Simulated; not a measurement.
# YPd, r2SCAN with spin-orbit coupling: a self-consistent calculation at fixed positions

Program: an electronic-structure code (development build), plane waves with its own PAW datasets. The cell is a known structure type with other elements put in, at an estimated volume. It was generated, and needn't be a real material.

## Input

Lengths are in Å, energies in eV and positions fractional. Keys for the starting density, mixing and convergence are left out.

```yaml
crystal:
  lattice:
    - [3.139471, 0.0, 0.0]
    - [-1.569735, 2.718864, 0.0]
    - [0.0, 0.0, 4.863417]
  atoms:
    - { symbol: "Y", position: [0.3333, 0.6667, 0.5] }
    - { symbol: Pd, position: [0.0, 0.0, 0.0] }
kpoints:
  mp_grid: { grid: [7, 7, 4], shift: [0.0, 0.0, 0.5] }
magnetization:
  noncollinear: true
  spin_orbit: true
scf:
  occupations: { method: fermi_dirac, width: 0.1033 }
hamiltonian:
  pseudopotentials: { kind: paw_fr }
  xc: r2scan
basis:
  ecutwfc: 500
```

## Result

- Free energy: -10834.0271 eV per cell, -5417.0135 eV per atom (its zero depends on the PAW datasets)
- Energy extrapolated to zero smearing: -10834.0020 eV per cell
- Valence electrons: 29
- k-points at the start of the run: 32
- Spin: spinor wavefunctions, with every site's spin moment under 0.01 μB

Electrons near each atom are the smooth valence density's integral over a sphere (radii in Å: Y 1.40, Pd 1.40). The spheres may overlap, only waves up to 11 Å⁻¹ are summed, and the values aren't ionic charges.

| Atom | Electrons |
|---|---|
| Y 1 | 9.09 |
| Pd 2 | 17.22 |

Long-wave Fourier components of the smooth valence density, as its integral over the cell times exp(-iG·r), in electrons:

| h k l | d, Å | Re | Im |
|---|---|---|---|
| 0 0 1 | 4.863 | 7.23 | 0.00 |
| 1 0 0 | 2.719 | 8.43 | -4.01 |
| 0 1 0 | 2.719 | 8.43 | 4.01 |
| 1 -1 0 | 2.719 | 8.43 | 4.01 |
| 0 0 2 | 2.432 | 13.6 | 0.00 |
| 0 1 1 | 2.373 | 11.2 | -3.33 |
| 0 1 -1 | 2.373 | 11.2 | -3.33 |
| 1 0 1 | 2.373 | 11.2 | 3.33 |
| 1 0 -1 | 2.373 | 11.2 | 3.33 |
| 1 -1 1 | 2.373 | 11.2 | -3.33 |
| 1 -1 -1 | 2.373 | 11.2 | -3.33 |
| 1 0 2 | 1.812 | 5.15 | -2.01 |
| 1 0 -2 | 1.812 | 5.15 | -2.01 |
| 0 1 2 | 1.812 | 5.15 | 2.01 |

This state isn't known to be the ground state.
